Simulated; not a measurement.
# Sn2Li5, a composed functional: a self-consistent calculation at fixed positions

Program: an electronic-structure code (development build), plane waves with its own PAW datasets. The cell matches entry 7221114 of the Crystallography Open Database, at 1.038 times its volume per atom.

## Input

Lengths are in Å, energies in eV and positions fractional. Keys for the starting density, mixing and convergence are left out.

```yaml
crystal:
  lattice:
    - [2.39957121, 1.38539295, 6.69247499]
    - [-2.39957121, 1.38539295, 6.69247499]
    - [0.0, -2.77078589, 6.69247499]
  atoms:
    - { symbol: Sn, position: [0.0727, 0.0727, 0.0727] }
    - { symbol: Sn, position: [0.9273, 0.9273, 0.9273] }
    - { symbol: Li, position: [0.5, 0.5, 0.5] }
    - { symbol: Li, position: [0.21, 0.21, 0.21] }
    - { symbol: Li, position: [0.79, 0.79, 0.79] }
    - { symbol: Li, position: [0.352, 0.352, 0.352] }
    - { symbol: Li, position: [0.648, 0.648, 0.648] }
kpoints:
  mp_grid: { grid: [5, 5, 5], shift: [0.5, 0.5, 0.5] }
magnetization:
  spin_polarized: false
scf:
  occupations: { method: fermi_dirac }
  lower_state_search: "off"
hamiltonian:
  pseudopotentials: { kind: paw }
  xc: { exchange: r2scan, correlation: pbesol }
basis:
  ecutwfc: 500
```

## Result

- Free energy: -13126.3087 eV per cell, -1875.1870 eV per atom (its zero depends on the PAW datasets)
- Energy extrapolated to zero smearing: -13126.2889 eV per cell
- Valence electrons: 43
- k-points at the start of the run: 19
- Spin: not polarised

Electrons near each atom are the smooth valence density's integral over a sphere (radii in Å: Sn 1.40, Li 1.40). The spheres may overlap, only waves up to 11 Å⁻¹ are summed, and the values aren't ionic charges.

| Atom | Electrons |
|---|---|
| Sn 1 | 12.28 |
| Sn 2 | 12.28 |
| Li 3 | 2.45 |
| Li 4 | 2.66 |
| Li 5 | 2.66 |
| Li 6 | 2.56 |
| Li 7 | 2.56 |

Long-wave Fourier components of the smooth valence density, as its integral over the cell times exp(-iG·r), in electrons:

| h k l | d, Å | Re | Im |
|---|---|---|---|
| 1 1 1 | 6.692 | 3.64 | 0.00 |
| 0 0 1 | 4.070 | 14.7 | 0.00 |
| 0 1 0 | 4.070 | 14.7 | 0.00 |
| 1 0 0 | 4.070 | 14.7 | 0.00 |
| 1 1 0 | 3.840 | 9.22 | 0.00 |
| 0 1 1 | 3.840 | 9.22 | 0.00 |
| 1 0 1 | 3.840 | 9.22 | 0.00 |
| 2 2 2 | 3.346 | -12.2 | 0.00 |
| 1 2 1 | 3.201 | -3.69 | 0.00 |
| 2 1 1 | 3.201 | -3.69 | 0.00 |
| 1 1 2 | 3.201 | -3.69 | 0.00 |
| 2 2 1 | 2.888 | -8.42 | 0.00 |
| 2 1 2 | 2.888 | -8.42 | 0.00 |
| 1 2 2 | 2.888 | -8.42 | 0.00 |

This state isn't known to be the ground state.
